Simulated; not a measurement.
# BO, PBE: a self-consistent calculation at fixed positions

Program: an electronic-structure code (development build), plane waves with its own PAW datasets. The cell is a known structure type with other elements put in, then strained and with its atoms displaced. It was generated, and needn't be a real material.

## Input

Lengths are in Å, energies in eV and positions fractional. Keys for the starting density, mixing and convergence are left out.

```yaml
crystal:
  lattice:
    - [0.011777, 1.856477, 1.881201]
    - [1.88885, 0.014051, 1.878927]
    - [1.881579, 1.846932, 0.021322]
  atoms:
    - { symbol: B, position: [0.989378, 0.125752, 0.95125] }
    - { symbol: O, position: [0.419242, 0.499147, 0.480357] }
kpoints:
  mp_grid: { grid: [8, 8, 8], shift: [0.0, 0.5, 0.5] }
magnetization:
  spin_polarized: false
scf:
  occupations: { method: methfessel_paxton, width: 0.0819 }
  lower_state_search: "off"
hamiltonian:
  pseudopotentials: { kind: paw }
  xc: pbe
basis:
  ecutwfc: 420
```

## Result

- Free energy: -720.0377 eV per cell, -360.0189 eV per atom (its zero depends on the PAW datasets)
- Energy extrapolated to zero smearing: -720.0377 eV per cell
- Valence electrons: 9
- k-points at the start of the run: 256
- Spin: not polarised

Electrons near each atom are the smooth valence density's integral over a sphere (radii in Å: B 1.15, O 0.95). The spheres may overlap, only waves up to 11 Å⁻¹ are summed, and the values aren't ionic charges.

| Atom | Electrons |
|---|---|
| B 1 | 3.27 |
| O 2 | 5.82 |

Long-wave Fourier components of the smooth valence density, as its integral over the cell times exp(-iG·r), in electrons:

| h k l | d, Å | Re | Im |
|---|---|---|---|
| 1 1 1 | 2.171 | -2.07 | -2.07 |
| 1 0 0 | 2.153 | -2.28 | -1.52 |
| 0 1 0 | 2.149 | -2.80 | -0.36 |
| 0 0 1 | 2.138 | -2.68 | -0.23 |
| 0 1 1 | 1.879 | 3.12 | 0.25 |
| 1 1 0 | 1.869 | 2.69 | 1.24 |
| 1 0 1 | 1.845 | 2.51 | 1.75 |
| 1 2 1 | 1.332 | 1.09 | 0.85 |
| 2 1 1 | 1.321 | 0.53 | 1.23 |
| 1 0 -1 | 1.319 | 1.17 | 0.49 |
| 1 1 2 | 1.318 | 0.97 | 0.93 |
| 1 -1 0 | 1.315 | 1.16 | 0.64 |
| 0 1 -1 | 1.305 | 1.24 | -0.12 |
| 1 2 2 | 1.136 | -0.61 | -0.53 |

This state isn't known to be the ground state.
